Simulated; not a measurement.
# O6Ge6Li, a composed functional: a self-consistent calculation at fixed positions

Program: an electronic-structure code (development build), plane waves with its own PAW datasets. The cell is a known structure type with other elements put in, at an estimated volume, with no exact symmetry. It was generated, and needn't be a real material.

## Input

Lengths are in Å, energies in eV and positions fractional. Keys for the starting density, mixing and convergence are left out.

```yaml
crystal:
  lattice:
    - [4.82713403, 0.00887798, -0.00228807]
    - [-2.40587895, 4.24161193, 0.02248436]
    - [-0.00350319, 0.03772839, 7.40332517]
  atoms:
    - { symbol: O, position: [0.480556, 0.980407, 0.277942] }
    - { symbol: O, position: [0.47156, 0.494891, 0.281322] }
    - { symbol: O, position: [0.982978, 0.455668, 0.237363] }
    - { symbol: O, position: [0.999924, 0.518081, 0.743841] }
    - { symbol: O, position: [0.503918, 0.458664, 0.750645] }
    - { symbol: O, position: [0.500973, 0.005495, 0.734592] }
    - { symbol: Ge, position: [0.985763, 0.006661, 0.360787] }
    - { symbol: Ge, position: [0.983463, 0.006447, 0.661377] }
    - { symbol: Ge, position: [0.344678, 0.650337, 0.479672] }
    - { symbol: Ge, position: [0.673651, 0.358157, 0.488664] }
    - { symbol: Li, position: [0.008042, 0.014098, 0.002048] }
    - { symbol: Ge, position: [0.319327, 0.644178, 0.005026] }
    - { symbol: Ge, position: [0.743954, 0.346474, 0.971034] }
kpoints:
  mp_grid: { grid: [4, 4, 3], shift: [0.5, 0.5, 0.0] }
magnetization:
  spin_polarized: false
scf:
  occupations: { method: fermi_dirac }
  lower_state_search: "off"
hamiltonian:
  pseudopotentials: { kind: paw }
  xc:
    exchange: { pbe: { weight: 1.0, kappa: 0.597, mu: 0.2177 } }
    correlation: { pbe: { weight: 1.0, beta: 0.062 } }
basis:
  ecutwfc: 420
```

## Result

- Free energy: -29336.6108 eV per cell, -2256.6624 eV per atom (its zero depends on the PAW datasets)
- Energy extrapolated to zero smearing: -29336.4741 eV per cell
- Valence electrons: 123
- k-points at the start of the run: 24
- Spin: not polarised

Electrons near each atom are the smooth valence density's integral over a sphere (radii in Å: O 0.95, Ge 1.40, Li 1.40). The spheres may overlap, only waves up to 11 Å⁻¹ are summed, and the values aren't ionic charges.

| Atom | Electrons |
|---|---|
| O 1 | 5.54 |
| O 2 | 5.64 |
| O 3 | 5.53 |
| O 4 | 5.56 |
| O 5 | 5.49 |
| O 6 | 5.47 |
| Ge 7 | 12.96 |
| Ge 8 | 12.89 |
| Ge 9 | 13.27 |
| Ge 10 | 12.97 |
| Li 11 | 2.80 |
| Ge 12 | 12.76 |
| Ge 13 | 13.03 |

Long-wave Fourier components of the smooth valence density, as its integral over the cell times exp(-iG·r), in electrons:

| h k l | d, Å | Re | Im |
|---|---|---|---|
| 0 0 1 | 7.403 | -14.9 | 0.58 |
| 0 1 0 | 4.246 | -12.4 | -3.01 |
| 1 0 0 | 4.203 | -2.33 | 2.94 |
| 1 -1 0 | 4.190 | -8.48 | 6.18 |
| 0 0 2 | 3.701 | 7.78 | 9.67 |
| 0 1 1 | 3.699 | -8.36 | 0.76 |
| 0 1 -1 | 3.667 | -12.9 | -1.64 |
| 1 0 1 | 3.662 | -5.92 | 1.00 |
| 1 -1 -1 | 3.656 | -20.7 | 1.30 |
| 1 0 -1 | 3.649 | 1.83 | -2.60 |
| 1 -1 1 | 3.637 | -10.1 | 1.39 |
| 0 1 2 | 2.804 | -15.5 | -1.09 |
| 1 0 2 | 2.784 | -11.9 | -3.28 |
| 1 -1 -2 | 2.782 | -14.5 | 3.76 |

This state isn't known to be the ground state.
